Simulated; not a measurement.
# Fe5Y, PBE: a self-consistent calculation at fixed positions

Program: an electronic-structure code (development build), plane waves with its own PAW datasets. The cell is strained, with displaced atoms. It was generated, and needn't be a real material.

## Input

Lengths are in Å, energies in eV and positions fractional. Keys for the starting density, mixing and convergence are left out.

```yaml
crystal:
  lattice:
    - [2.339611, 4.387548, -0.105171]
    - [-2.561183, 4.515473, -0.107885]
    - [0.002262, -0.102549, 4.109474]
  atoms:
    - { symbol: Fe, position: [0.504376, 0.491495, 0.484584] }
    - { symbol: Fe, position: [0.496628, 0.981648, 0.494021] }
    - { symbol: Fe, position: [0.027449, 0.496334, 0.513836] }
    - { symbol: "Y", position: [0.99479, 0.993903, 0.009749] }
    - { symbol: Fe, position: [0.333693, 0.324132, 3.0e-05] }
    - { symbol: Fe, position: [0.661798, 0.672569, 0.006381] }
kpoints:
  mp_grid: { grid: [4, 4, 5], shift: [0.5, 0.5, 0.0] }
magnetization:
  spin_polarized: false
scf:
  occupations: { method: fermi_dirac }
  lower_state_search: "off"
hamiltonian:
  pseudopotentials: { kind: paw }
  xc: pbe
basis:
  ecutwfc: 420
```

## Result

- Free energy: -26249.3956 eV per cell, -4374.8993 eV per atom (its zero depends on the PAW datasets)
- Energy extrapolated to zero smearing: -26249.1101 eV per cell
- Valence electrons: 91
- k-points at the start of the run: 40
- Spin: not polarised

Electrons near each atom are the smooth valence density's integral over a sphere (radii in Å: Fe 1.40, Y 1.40). The spheres may overlap, only waves up to 11 Å⁻¹ are summed, and the values aren't ionic charges.

| Atom | Electrons |
|---|---|
| Fe 1 | 15.80 |
| Fe 2 | 15.85 |
| Fe 3 | 15.91 |
| Y 4 | 8.93 |
| Fe 5 | 15.84 |
| Fe 6 | 15.80 |

Long-wave Fourier components of the smooth valence density, as its integral over the cell times exp(-iG·r), in electrons:

| h k l | d, Å | Re | Im |
|---|---|---|---|
| 1 1 0 | 4.443 | -20.1 | 0.72 |
| 0 1 0 | 4.384 | -18.5 | 0.68 |
| 1 0 0 | 4.199 | -20.0 | -2.17 |
| 0 0 1 | 4.106 | -6.00 | -1.61 |
| 1 1 -1 | 3.092 | 5.13 | 1.44 |
| 0 1 -1 | 3.032 | 5.79 | 0.06 |
| 1 0 -1 | 2.971 | 4.39 | -0.55 |
| 0 1 1 | 2.962 | 6.49 | -0.77 |
| 1 1 1 | 2.945 | 3.72 | -2.09 |
| 1 0 1 | 2.901 | 5.41 | 4.26 |
| 1 2 0 | 2.594 | 14.9 | -3.54 |
| 2 1 0 | 2.479 | 14.4 | 5.98 |
| 1 -1 0 | 2.448 | 14.1 | 2.19 |
| 1 2 -1 | 2.236 | 30.9 | 3.76 |

This state isn't known to be the ground state.
